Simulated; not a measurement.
# Gd5Rh4, PBE: a self-consistent calculation at fixed positions

Program: an electronic-structure code (development build), plane waves with its own PAW datasets. The system is an isolated atom, molecule or cluster in a periodic box.

## Input

Lengths are in Å, energies in eV and positions fractional. Keys for the starting density, mixing and convergence are left out.

```yaml
crystal:
  lattice:
    - [10.856286, 0.0, 0.0]
    - [0.0, 11.646613, 0.0]
    - [0.0, 0.0, 13.219461]
  atoms:
    - { symbol: Gd, position: [0.502201645, 0.468948013, 0.486364105] }
    - { symbol: Rh, position: [0.472081607, 0.679183873, 0.558721382] }
    - { symbol: Rh, position: [0.441714196, 0.531504488, 0.301333911] }
    - { symbol: Rh, position: [0.616890499, 0.304791791, 0.391132988] }
    - { symbol: Gd, position: [0.67301968, 0.476937068, 0.268527739] }
    - { symbol: Gd, position: [0.414252263, 0.306638195, 0.283102287] }
    - { symbol: Rh, position: [0.648416814, 0.451904225, 0.646507824] }
    - { symbol: Gd, position: [0.32698032, 0.695208209, 0.399687352] }
    - { symbol: Gd, position: [0.46981053, 0.568451311, 0.731472261] }
kpoints:
  mp_grid: { grid: [1, 1, 1], shift: [0.0, 0.0, 0.0] }
magnetization:
  spin_polarized: false
scf:
  occupations: { method: fermi_dirac }
  lower_state_search: "off"
hamiltonian:
  pseudopotentials: { kind: paw }
  xc: pbe
basis:
  ecutwfc: 420
```

## Result

- Free energy: -72228.7886 eV per cell, -8025.4210 eV per atom (its zero depends on the PAW datasets)
- Energy extrapolated to zero smearing: -72226.4637 eV per cell
- Valence electrons: 158
- k-points at the start of the run: 1
- Spin: not polarised

Electrons near each atom are the smooth valence density's integral over a sphere (radii in Å: Gd 1.40, Rh 1.40). The spheres may overlap, only waves up to 11 Å⁻¹ are summed, and the values aren't ionic charges.

| Atom | Electrons |
|---|---|
| Gd 1 | 16.18 |
| Rh 2 | 16.23 |
| Rh 3 | 16.40 |
| Rh 4 | 16.25 |
| Gd 5 | 16.00 |
| Gd 6 | 16.00 |
| Rh 7 | 16.07 |
| Gd 8 | 15.97 |
| Gd 9 | 15.99 |

Long-wave Fourier components of the smooth valence density, as its integral over the cell times exp(-iG·r), in electrons:

| h k l | d, Å | Re | Im |
|---|---|---|---|
| 0 0 1 | 13.220 | -82.9 | -35.6 |
| 0 1 0 | 11.647 | -106 | -0.95 |
| 1 0 0 | 10.856 | -118 | 4.01 |
| 0 1 1 | 8.739 | 27.2 | 8.86 |
| 0 1 -1 | 8.739 | 74.2 | -22.1 |
| 1 0 1 | 8.390 | 55.8 | 20.0 |
| 1 0 -1 | 8.390 | 70.3 | -19.8 |
| 1 1 0 | 7.941 | 107 | -12.4 |
| 1 -1 0 | 7.941 | 53.3 | -13.2 |
| 1 1 1 | 6.807 | -37.7 | -3.40 |
| 1 1 -1 | 6.807 | -86.4 | 20.6 |
| 1 -1 1 | 6.807 | -39.5 | -2.90 |
| 1 -1 -1 | 6.807 | 3.24 | 2.83 |
| 0 0 2 | 6.610 | -26.4 | 22.8 |

This state isn't known to be the ground state.
